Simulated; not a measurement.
# Zn6Ge3La2, r2SCAN: a self-consistent calculation at fixed positions

Program: an electronic-structure code (development build), plane waves with its own PAW datasets. The cell is strained, with displaced atoms. It was generated, and needn't be a real material.

## Input

Lengths are in Å, energies in eV and positions fractional. Keys for the starting density, mixing and convergence are left out.

```yaml
crystal:
  lattice:
    - [7.700867, 0.252682, 0.020068]
    - [-3.631604, 6.448161, 0.000751]
    - [0.010803, 0.006704, 4.23999]
  atoms:
    - { symbol: Zn, position: [0.172911, 0.993493, 0.989055] }
    - { symbol: Zn, position: [0.81188, 0.823567, 0.98989] }
    - { symbol: Zn, position: [0.999666, 0.197426, 0.001781] }
    - { symbol: Ge, position: [0.403014, 0.009863, 0.528891] }
    - { symbol: Ge, position: [0.635398, 0.609974, 0.464412] }
    - { symbol: Ge, position: [0.023725, 0.381939, 0.487784] }
    - { symbol: La, position: [0.347799, 0.665706, 0.013979] }
    - { symbol: La, position: [0.682239, 0.336516, 0.008705] }
    - { symbol: Zn, position: [0.693142, 0.993577, 0.492049] }
    - { symbol: Zn, position: [0.288423, 0.290128, 0.515678] }
    - { symbol: Zn, position: [0.974223, 0.674953, 0.480665] }
kpoints:
  mp_grid: { grid: [3, 3, 4], shift: [0.0, 0.5, 0.0] }
magnetization:
  spin_polarized: false
scf:
  occupations: { method: fermi_dirac }
  lower_state_search: "off"
hamiltonian:
  pseudopotentials: { kind: paw }
  xc: r2scan
basis:
  ecutwfc: 500
```

## Result

- Free energy: -45396.7507 eV per cell, -4126.9773 eV per atom (its zero depends on the PAW datasets)
- Energy extrapolated to zero smearing: -45396.7247 eV per cell
- Valence electrons: 136
- k-points at the start of the run: 19
- Spin: not polarised

Electrons near each atom are the smooth valence density's integral over a sphere (radii in Å: Zn 1.40, Ge 1.40, La 1.40). The spheres may overlap, only waves up to 11 Å⁻¹ are summed, and the values aren't ionic charges.

| Atom | Electrons |
|---|---|
| Zn 1 | 11.32 |
| Zn 2 | 11.41 |
| Zn 3 | 11.53 |
| Ge 4 | 13.14 |
| Ge 5 | 13.22 |
| Ge 6 | 13.25 |
| La 7 | 8.20 |
| La 8 | 8.26 |
| Zn 9 | 11.32 |
| Zn 10 | 11.29 |
| Zn 11 | 11.33 |

Long-wave Fourier components of the smooth valence density, as its integral over the cell times exp(-iG·r), in electrons:

| h k l | d, Å | Re | Im |
|---|---|---|---|
| 1 0 0 | 6.834 | 9.80 | 3.10 |
| 0 1 0 | 6.564 | 7.40 | -1.74 |
| 1 -1 0 | 6.451 | 9.57 | 2.04 |
| 0 0 1 | 4.240 | -21.1 | -1.79 |
| 1 1 0 | 3.916 | -23.0 | -13.3 |
| 2 -1 0 | 3.844 | -7.81 | 13.2 |
| 1 -2 0 | 3.700 | -17.9 | -10.7 |
| 1 0 1 | 3.612 | 17.5 | -1.71 |
| 1 0 -1 | 3.593 | 9.18 | 0.68 |
| 0 1 1 | 3.566 | 16.2 | 6.91 |
| 0 1 -1 | 3.557 | 11.3 | -3.95 |
| 1 -1 1 | 3.548 | 13.9 | 0.53 |
| 1 -1 -1 | 3.539 | 10.7 | 2.07 |
| 2 0 0 | 3.417 | -1.39 | -2.62 |

This state isn't known to be the ground state.
